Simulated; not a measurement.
# Tm3GaSc, PBE: a self-consistent calculation at fixed positions

Program: an electronic-structure code (development build), plane waves with its own PAW datasets. The cell is a known structure type with other elements put in, at an estimated volume. It was generated, and needn't be a real material.

## Input

Lengths are in Å, energies in eV and positions fractional. Keys for the starting density, mixing and convergence are left out.

```yaml
crystal:
  lattice:
    - [5.00242736, 0.0, 0.0]
    - [0.0, 5.00242736, 0.0]
    - [0.0, 0.0, 5.00242736]
  atoms:
    - { symbol: Tm, position: [0.0, 0.5, 0.5], spin: 2, spin_axis: [0.0, 0.0, 1.0] }
    - { symbol: Tm, position: [0.5, 0.0, 0.5], spin: -2, spin_axis: [0.0, 0.0, 1.0] }
    - { symbol: Tm, position: [0.5, 0.5, 0.0], spin: 2, spin_axis: [0.0, 0.0, 1.0] }
    - { symbol: Ga, position: [0.5, 0.5, 0.5] }
    - { symbol: Sc, position: [0.0, 0.0, 0.0] }
kpoints:
  mp_grid: { grid: [4, 4, 4], shift: [0.0, 0.0, 0.0] }
magnetization:
  noncollinear: true
  spin_orbit: false
scf:
  occupations: { method: gaussian, width: 0.1575 }
hamiltonian:
  pseudopotentials: { kind: paw }
  xc: pbe
basis:
  ecutwfc: 420
```

## Result

- Free energy: -44650.7647 eV per cell, -8930.1529 eV per atom (its zero depends on the PAW datasets)
- Energy extrapolated to zero smearing: -44650.6215 eV per cell
- Valence electrons: 93
- k-points at the start of the run: 64 (the crystal's symmetry wasn't imposed)
- Spin: spinor wavefunctions
- Total spin moment of the cell: about (0.0, 0.0, 0.9) μB

Electrons near each atom are the smooth valence density's integral over a sphere (radii in Å: Tm 1.40, Ga 1.40, Sc 1.40). The spheres may overlap, only waves up to 11 Å⁻¹ are summed, and the values aren't ionic charges. The spin moments are the program's own, under a smooth weight round each atom that overlaps its neighbours', so an atom can show some of a neighbour's spin and they needn't add up to the total.

| Atom | Electrons | Spin moment (x, y, z), μB |
|---|---|---|
| Tm 1 | 21.08 | 0.00, 0.00, 1.31 |
| Tm 2 | 21.07 | 0.00, 0.00, -1.36 |
| Tm 3 | 21.08 | 0.00, 0.00, 1.31 |
| Ga 4 | 12.87 | 0.00, 0.00, -0.01 |
| Sc 5 | 9.46 | 0.00, 0.00, -0.10 |

Long-wave Fourier components of the smooth valence density, as its integral over the cell times exp(-iG·r), in electrons:

| h k l | d, Å | Re | Im |
|---|---|---|---|
| 0 0 1 | 5.002 | -22.2 | 0.00 |
| 0 1 0 | 5.002 | -22.2 | 0.00 |
| 1 0 0 | 5.002 | -22.2 | 0.00 |
| 0 1 1 | 3.537 | -0.06 | 0.00 |
| 0 1 -1 | 3.537 | -0.06 | 0.00 |
| 1 0 1 | 3.537 | -0.07 | 0.00 |
| 1 0 -1 | 3.537 | -0.07 | 0.00 |
| 1 1 0 | 3.537 | -0.06 | 0.00 |
| 1 -1 0 | 3.537 | -0.06 | 0.00 |
| 1 1 1 | 2.888 | 43.2 | 0.00 |
| 1 1 -1 | 2.888 | 43.2 | 0.00 |
| 1 -1 1 | 2.888 | 43.2 | 0.00 |
| 1 -1 -1 | 2.888 | 43.2 | 0.00 |
| 0 0 2 | 2.501 | 55.4 | 0.00 |

A later search on this cell and these settings reached a state 8.3 meV per atom lower, so the state above isn't the ground state. An open f shell has many self-consistent states, and a run often ends in a higher one.
